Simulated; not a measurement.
# Pb2W2O8, a composed functional: a self-consistent calculation at fixed positions

Program: an electronic-structure code (development build), plane waves with its own PAW datasets. The cell is disordered. It was generated, and needn't be a real material.

## Input

Lengths are in Å, energies in eV and positions fractional. Keys for the starting density, mixing and convergence are left out.

```yaml
crystal:
  lattice:
    - [6.841135, -0.22107, 0.579305]
    - [0.522797, 5.60966, -0.075045]
    - [-0.400982, 0.127336, 5.277243]
  atoms:
    - { symbol: Pb, position: [0.299079, 0.180985, 0.598797] }
    - { symbol: Pb, position: [0.693864, 0.875984, 0.363171] }
    - { symbol: W, position: [0.956398, 0.348134, 0.195504] }
    - { symbol: W, position: [0.071642, 0.699583, 0.703115] }
    - { symbol: O, position: [0.770965, 0.033316, 0.904238] }
    - { symbol: O, position: [0.398801, 0.636489, 0.219949] }
    - { symbol: O, position: [0.48349, 0.989937, 0.976095] }
    - { symbol: O, position: [0.583227, 0.33484, 0.341463] }
    - { symbol: O, position: [0.583531, 0.419759, 0.945459] }
    - { symbol: O, position: [0.489117, 0.569223, 0.614046] }
    - { symbol: O, position: [0.847107, 0.314954, 0.691239] }
    - { symbol: O, position: [0.348183, 0.29063, 0.121936] }
kpoints:
  mp_grid: { grid: [3, 3, 4], shift: [0.5, 0.5, 0.0] }
magnetization:
  spin_polarized: false
scf:
  occupations: { method: fermi_dirac }
  lower_state_search: "off"
hamiltonian:
  pseudopotentials: { kind: paw }
  xc:
    exchange: { pbe: { weight: 1.0, kappa: 1.042, mu: 0.1991 } }
    correlation: lda
basis:
  ecutwfc: 420
```

## Result

- Free energy: -49399.7064 eV per cell, -4116.6422 eV per atom (its zero depends on the PAW datasets)
- Energy extrapolated to zero smearing: -49399.4733 eV per cell
- Valence electrons: 104
- k-points at the start of the run: 19
- Spin: not polarised

Electrons near each atom are the smooth valence density's integral over a sphere (radii in Å: Pb 1.40, W 1.40, O 0.95). The spheres may overlap, only waves up to 11 Å⁻¹ are summed, and the values aren't ionic charges.

| Atom | Electrons |
|---|---|
| Pb 1 | 11.81 |
| Pb 2 | 11.78 |
| W 3 | 11.65 |
| W 4 | 11.73 |
| O 5 | 5.30 |
| O 6 | 5.25 |
| O 7 | 5.30 |
| O 8 | 5.33 |
| O 9 | 5.20 |
| O 10 | 5.28 |
| O 11 | 5.29 |
| O 12 | 5.29 |

Long-wave Fourier components of the smooth valence density, as the integral over the cell of the density times exp(-iG·r), in electrons:

| h k l | d, Å | Re | Im |
|---|---|---|---|
| 1 0 0 | 6.857 | -10.4 | 4.85 |
| 0 1 0 | 5.625 | -6.25 | -12.8 |
| 0 0 1 | 5.294 | -4.69 | -1.02 |
| 1 1 0 | 4.481 | -5.62 | 6.54 |
| 1 -1 0 | 4.228 | -1.34 | 3.70 |
| 1 0 1 | 4.206 | 6.30 | 11.2 |
| 1 0 -1 | 4.175 | -8.83 | -4.18 |
| 0 1 1 | 3.861 | -3.89 | -2.54 |
| 0 1 -1 | 3.849 | 4.85 | -8.33 |
| 1 1 1 | 3.433 | -1.99 | 5.84 |
| 2 0 0 | 3.429 | 6.54 | 5.29 |
| 1 1 -1 | 3.408 | 9.53 | -5.41 |
| 1 -1 1 | 3.307 | 6.39 | -0.39 |
| 1 -1 -1 | 3.300 | -23.3 | 6.63 |

This state isn't known to be the ground state.
